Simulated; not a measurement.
# TlCl2, HSE06: a self-consistent calculation at fixed positions

Program: an electronic-structure code (development build), plane waves with its own PAW datasets. The cell is a known structure type with other elements put in, at an estimated volume. It was generated, and needn't be a real material.

## Input

Lengths are in Å, energies in eV and positions fractional. Keys for the starting density, mixing and convergence are left out.

```yaml
crystal:
  lattice:
    - [0.0, 3.409433, 3.409433]
    - [3.409433, 0.0, 3.409433]
    - [3.409433, 3.409433, 0.0]
  atoms:
    - { symbol: Tl, position: [0.0, 0.0, 0.0] }
    - { symbol: Cl, position: [0.25, 0.25, 0.25] }
    - { symbol: Cl, position: [0.75, 0.75, 0.75] }
kpoints:
  mp_grid: { grid: [3, 3, 3], shift: [0, 0, 0] }
magnetization:
  spin_polarized: false
scf:
  occupations: { method: fermi_dirac, width: 0.0374 }
hamiltonian:
  pseudopotentials: { kind: paw }
  xc: hse06
basis:
  ecutwfc: 420
```

## Result

The hybrid ran on the mesh above. Its free energy and density were then corrected to a 5×5×5 mesh, by adding the change that a PBE run showed between the two meshes.

- Free energy: -13609.3962 eV per cell, -4536.4654 eV per atom (its zero depends on the PAW datasets)
- Valence electrons: 27
- k-points at the start of the run: 4
- Spin: not polarised

Electrons near each atom are the smooth valence density's integral over a sphere (radii in Å: Tl 1.40, Cl 1.28). The spheres may overlap, only waves up to 11 Å⁻¹ are summed, and the values aren't ionic charges.

| Atom | Electrons |
|---|---|
| Tl 1 | 11.01 |
| Cl 2 | 6.17 |
| Cl 3 | 6.17 |

Long-wave Fourier components of the smooth valence density, as its integral over the cell times exp(-iG·r), in electrons:

| h k l | d, Å | Re | Im |
|---|---|---|---|
| 0 0 1 | 3.937 | 8.65 | 0.00 |
| 0 1 0 | 3.937 | 8.65 | 0.00 |
| 1 0 0 | 3.937 | 8.65 | 0.00 |
| 1 1 1 | 3.937 | 8.65 | 0.00 |
| 0 1 1 | 3.409 | -0.51 | 0.00 |
| 1 0 1 | 3.409 | -0.51 | 0.00 |
| 1 1 0 | 3.409 | -0.51 | 0.00 |
| 0 1 -1 | 2.411 | 10.0 | 0.00 |
| 1 0 -1 | 2.411 | 10.0 | 0.00 |
| 1 1 2 | 2.411 | 10.0 | 0.00 |
| 1 2 1 | 2.411 | 10.0 | 0.00 |
| 1 -1 0 | 2.411 | 10.0 | 0.00 |
| 2 1 1 | 2.411 | 10.0 | 0.00 |
| 0 1 2 | 2.056 | 4.09 | 0.00 |

This state isn't known to be the ground state.
